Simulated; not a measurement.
# Er2Ir4, PBE: a self-consistent calculation at fixed positions

Program: an electronic-structure code (development build), plane waves with its own PAW datasets. The cell is a crystal's, with a point defect. It was generated, and needn't be a real material.

## Input

Lengths are in Å, energies in eV and positions fractional. Keys for the starting density, mixing and convergence are left out.

```yaml
crystal:
  lattice:
    - [-0.084434, 3.925456, 3.931802]
    - [3.723413, -0.040942, 3.888311]
    - [3.523646, 3.682198, 0.158824]
  atoms:
    - { symbol: Er, position: [0.020818, 0.023619, 0.010986] }
    - { symbol: Ir, position: [0.253797, 0.306439, 0.230518] }
    - { symbol: Ir, position: [0.621621, 0.614358, 0.593897] }
    - { symbol: Er, position: [0.113107, 0.638238, 0.663285] }
    - { symbol: Ir, position: [0.64297, 0.579491, 0.148618] }
    - { symbol: Ir, position: [0.600791, 0.141258, 0.678998] }
kpoints:
  mp_grid: { grid: [4, 4, 5], shift: [0.0, 0.0, 0.5] }
magnetization:
  spin_polarized: false
scf:
  occupations: { method: fermi_dirac }
  lower_state_search: "off"
hamiltonian:
  pseudopotentials: { kind: paw }
  xc: pbe
basis:
  ecutwfc: 420
```

## Result

- Free energy: -71912.6601 eV per cell, -11985.4433 eV per atom (its zero depends on the PAW datasets)
- Energy extrapolated to zero smearing: -71912.1115 eV per cell
- Valence electrons: 112
- k-points at the start of the run: 42
- Spin: not polarised

Electrons near each atom are the smooth valence density's integral over a sphere (radii in Å: Er 1.40, Ir 1.40). The spheres may overlap, only waves up to 11 Å⁻¹ are summed, and the values aren't ionic charges.

| Atom | Electrons |
|---|---|
| Er 1 | 20.11 |
| Ir 2 | 15.74 |
| Ir 3 | 16.28 |
| Er 4 | 20.62 |
| Ir 5 | 16.35 |
| Ir 6 | 16.19 |

Long-wave Fourier components of the smooth valence density, as its integral over the cell times exp(-iG·r), in electrons:

| h k l | d, Å | Re | Im |
|---|---|---|---|
| 1 0 0 | 4.492 | 2.43 | 0.08 |
| 0 1 0 | 4.433 | -11.7 | 3.31 |
| 1 1 1 | 4.357 | -9.51 | -6.63 |
| 0 0 1 | 4.122 | 1.36 | 9.28 |
| 1 1 0 | 3.825 | 7.39 | 4.73 |
| 1 0 1 | 3.812 | 10.5 | -0.04 |
| 0 1 1 | 3.656 | 5.70 | -5.37 |
| 2 1 1 | 2.777 | 17.0 | -11.4 |
| 1 -1 0 | 2.747 | 17.2 | -5.12 |
| 1 2 1 | 2.689 | 23.7 | -12.9 |
| 0 1 -1 | 2.629 | 26.2 | -9.67 |
| 1 0 -1 | 2.599 | 16.4 | -3.89 |
| 1 1 2 | 2.543 | 22.5 | -20.1 |
| 2 0 1 | 2.371 | 22.5 | 19.7 |

This state isn't known to be the ground state.
